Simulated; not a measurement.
# Tl4Ca2O8, PBE: a self-consistent calculation at fixed positions

Program: an electronic-structure code (development build), plane waves with its own PAW datasets. The cell matches entry 1000379 of the Crystallography Open Database, at 0.983 times its volume per atom.

## Input

Lengths are in Å, energies in eV and positions fractional. Keys for the starting density, mixing and convergence are left out.

```yaml
crystal:
  lattice:
    - [3.306801, 0.0, 0.0]
    - [1.653401, -5.480012, 0.0]
    - [0.0, 0.0, -10.420078]
  atoms:
    - { symbol: Tl, position: [0.3652, 0.2696, 0.9275] }
    - { symbol: Tl, position: [0.6348, 0.7304, 0.4275] }
    - { symbol: Tl, position: [0.6348, 0.7304, 0.0725] }
    - { symbol: Tl, position: [0.3652, 0.2696, 0.5725] }
    - { symbol: Ca, position: [0.1076, 0.7848, 0.75] }
    - { symbol: Ca, position: [0.8924, 0.2152, 0.25] }
    - { symbol: O, position: [0.287, 0.426, 0.372] }
    - { symbol: O, position: [0.713, 0.574, 0.872] }
    - { symbol: O, position: [0.713, 0.574, 0.628] }
    - { symbol: O, position: [0.287, 0.426, 0.128] }
    - { symbol: O, position: [0.0, 0.0, 0.0] }
    - { symbol: O, position: [0.0, 0.0, 0.5] }
    - { symbol: O, position: [0.461, 0.078, 0.75] }
    - { symbol: O, position: [0.539, 0.922, 0.25] }
kpoints:
  mp_grid: { grid: [6, 4, 2], shift: [0.5, 0.5, 0.5] }
magnetization:
  spin_polarized: false
scf:
  occupations: { method: fermi_dirac }
  lower_state_search: "off"
hamiltonian:
  pseudopotentials: { kind: paw }
  xc: pbe
basis:
  ecutwfc: 420
```

## Result

- Free energy: -53947.6539 eV per cell, -3853.4039 eV per atom (its zero depends on the PAW datasets)
- Energy extrapolated to zero smearing: -53947.6523 eV per cell
- Valence electrons: 120
- k-points at the start of the run: 12
- Spin: not polarised

Electrons near each atom are the smooth valence density's integral over a sphere (radii in Å: Tl 1.40, Ca 1.40, O 0.95). The spheres may overlap, only waves up to 11 Å⁻¹ are summed, and the values aren't ionic charges.

| Atom | Electrons |
|---|---|
| Tl 1 | 11.32 |
| Tl 2 | 11.32 |
| Tl 3 | 11.32 |
| Tl 4 | 11.32 |
| Ca 5 | 8.65 |
| Ca 6 | 8.65 |
| O 7 | 5.58 |
| O 8 | 5.58 |
| O 9 | 5.58 |
| O 10 | 5.58 |
| O 11 | 5.59 |
| O 12 | 5.59 |
| O 13 | 5.67 |
| O 14 | 5.67 |

Long-wave Fourier components of the smooth valence density, as its integral over the cell times exp(-iG·r), in electrons:

| h k l | d, Å | Re | Im |
|---|---|---|---|
| 0 1 0 | 5.480 | -0.53 | 0.00 |
| 0 0 2 | 5.210 | 8.24 | 0.00 |
| 0 1 1 | 4.850 | 0.26 | 0.00 |
| 0 1 -1 | 4.850 | -0.26 | 0.00 |
| 0 1 2 | 3.776 | -3.65 | 0.00 |
| 0 1 -2 | 3.776 | -3.65 | 0.00 |
| 1 0 0 | 3.166 | -14.0 | 0.00 |
| 1 1 0 | 3.166 | -14.0 | 0.00 |
| 1 0 1 | 3.029 | 5.75 | 0.00 |
| 1 0 -1 | 3.029 | -5.75 | 0.00 |
| 1 1 1 | 3.029 | -5.75 | 0.00 |
| 1 1 -1 | 3.029 | 5.75 | 0.00 |
| 0 1 3 | 2.934 | 27.5 | 0.00 |
| 0 1 -3 | 2.934 | -27.5 | 0.00 |

This state isn't known to be the ground state.
